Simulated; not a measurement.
# ZrRh, r2SCAN +U: a self-consistent calculation at fixed positions

Program: an electronic-structure code (development build), plane waves with its own PAW datasets. The cell matches entry 1523941 of the Crystallography Open Database, at 1.034 times its volume per atom.

## Input

Lengths are in Å, energies in eV and positions fractional. Keys for the starting density, mixing and convergence are left out.

```yaml
crystal:
  lattice:
    - [3.291781, 0.0, 0.0]
    - [0.0, 3.291781, 0.0]
    - [0.0, 0.0, 3.291781]
  atoms:
    - { symbol: Zr, position: [0.5, 0.5, 0.5] }
    - { symbol: Rh, position: [0.0, 0.0, 0.0] }
kpoints:
  mp_grid: { grid: [6, 6, 6], shift: [0.5, 0.5, 0.5] }
magnetization:
  spin_polarized: false
scf:
  occupations: { method: gaussian, width: 0.0853 }
  lower_state_search: "off"
hamiltonian:
  pseudopotentials: { kind: paw }
  xc: r2scan
  hubbard:
    projectors: all-electron-ortho-atomic
    sites: [{ species: Zr, l: d, u_eff: 3.16 }]
basis:
  ecutwfc: 500
```

## Result

- Free energy: -10608.6197 eV per cell, -5304.3098 eV per atom (its zero depends on the PAW datasets)
- Energy extrapolated to zero smearing: -10608.6107 eV per cell
- Valence electrons: 29
- k-points at the start of the run: 10
- Spin: not polarised

Electrons near each atom are the smooth valence density's integral over a sphere (radii in Å: Zr 1.40, Rh 1.40). The spheres may overlap, only waves up to 11 Å⁻¹ are summed, and the values aren't ionic charges.

| Atom | Electrons |
|---|---|
| Zr 1 | 9.98 |
| Rh 2 | 16.43 |

Eigenvalues of the Hubbard occupation matrices (for one spin):

- Zr 1 4d: 0.24 0.24 0.32 0.32 0.32

Long-wave Fourier components of the smooth valence density, as its integral over the cell times exp(-iG·r), in electrons:

| h k l | d, Å | Re | Im |
|---|---|---|---|
| 0 0 1 | 3.292 | 5.11 | 0.00 |
| 0 1 0 | 3.292 | 5.11 | 0.00 |
| 1 0 0 | 3.292 | 5.11 | 0.00 |
| 0 1 1 | 2.328 | 12.3 | 0.00 |
| 0 1 -1 | 2.328 | 12.3 | 0.00 |
| 1 0 1 | 2.328 | 12.3 | 0.00 |
| 1 0 -1 | 2.328 | 12.3 | 0.00 |
| 1 1 0 | 2.328 | 12.3 | 0.00 |
| 1 -1 0 | 2.328 | 12.3 | 0.00 |
| 1 1 1 | 1.901 | 3.19 | 0.00 |
| 1 1 -1 | 1.901 | 3.19 | 0.00 |
| 1 -1 1 | 1.901 | 3.19 | 0.00 |
| 1 -1 -1 | 1.901 | 3.19 | 0.00 |
| 0 0 2 | 1.646 | 6.59 | 0.00 |

This state isn't known to be the ground state.
